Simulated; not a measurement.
# Be8B2, PBE: a self-consistent calculation at fixed positions

Program: an electronic-structure code (development build), plane waves with its own PAW datasets. The cell is strained, with displaced atoms. It was generated, and needn't be a real material.

## Input

Lengths are in Å, energies in eV and positions fractional. Keys for the starting density, mixing and convergence are left out.

```yaml
crystal:
  lattice:
    - [3.406376, 0.001742, -0.024749]
    - [0.001742, 3.312606, -0.010059]
    - [-0.05179, -0.02105, 7.076092]
  atoms:
    - { symbol: Be, position: [0.015344, 0.996729, 0.99432] }
    - { symbol: Be, position: [0.507678, 0.481374, 0.018144] }
    - { symbol: Be, position: [0.985001, 0.500818, 0.479982] }
    - { symbol: Be, position: [0.492418, 0.014965, 0.509304] }
    - { symbol: B, position: [0.017388, 0.494833, 0.163878] }
    - { symbol: B, position: [0.493908, 0.981032, 0.828887] }
    - { symbol: Be, position: [0.992965, 0.998789, 0.295335] }
    - { symbol: Be, position: [0.492701, 0.484732, 0.305649] }
    - { symbol: Be, position: [0.518286, 0.496384, 0.695934] }
    - { symbol: Be, position: [0.96795, 0.014193, 0.692796] }
kpoints:
  mp_grid: { grid: [5, 5, 3], shift: [0.0, 0.0, 0.5] }
magnetization:
  spin_polarized: false
scf:
  occupations: { method: fermi_dirac }
  lower_state_search: "off"
hamiltonian:
  pseudopotentials: { kind: paw }
  xc: pbe
basis:
  ecutwfc: 420
```

## Result

- Free energy: -1053.8109 eV per cell, -105.3811 eV per atom (its zero depends on the PAW datasets)
- Energy extrapolated to zero smearing: -1053.8003 eV per cell
- Valence electrons: 22
- k-points at the start of the run: 38
- Spin: not polarised

Electrons near each atom are the smooth valence density's integral over a sphere (radii in Å: Be 1.31, B 1.15). The spheres may overlap, only waves up to 11 Å⁻¹ are summed, and the values aren't ionic charges.

| Atom | Electrons |
|---|---|
| Be 1 | 2.39 |
| Be 2 | 2.38 |
| Be 3 | 2.46 |
| Be 4 | 2.46 |
| B 5 | 3.20 |
| B 6 | 3.11 |
| Be 7 | 2.61 |
| Be 8 | 2.60 |
| Be 9 | 2.58 |
| Be 10 | 2.54 |

Long-wave Fourier components of the smooth valence density, as its integral over the cell times exp(-iG·r), in electrons:

| h k l | d, Å | Re | Im |
|---|---|---|---|
| 0 0 1 | 7.075 | 0.48 | -0.20 |
| 0 0 2 | 3.538 | -1.19 | -0.19 |
| 0 1 0 | 3.313 | -0.02 | -0.17 |
| 1 0 -1 | 3.087 | 0.43 | 2.42 |
| 1 0 1 | 3.052 | -0.19 | -2.93 |
| 0 1 -1 | 3.007 | 0.17 | -2.61 |
| 0 1 1 | 2.993 | -0.23 | 2.82 |
| 1 0 -2 | 2.472 | 0.05 | 1.59 |
| 1 0 2 | 2.436 | 0.09 | -1.54 |
| 0 1 -2 | 2.425 | 0.08 | -1.70 |
| 0 1 2 | 2.411 | -0.21 | 1.51 |
| 1 1 0 | 2.376 | -0.72 | -0.01 |
| 1 -1 0 | 2.374 | -0.74 | 0.12 |
| 0 0 3 | 2.358 | -1.05 | -0.23 |

This state isn't known to be the ground state.
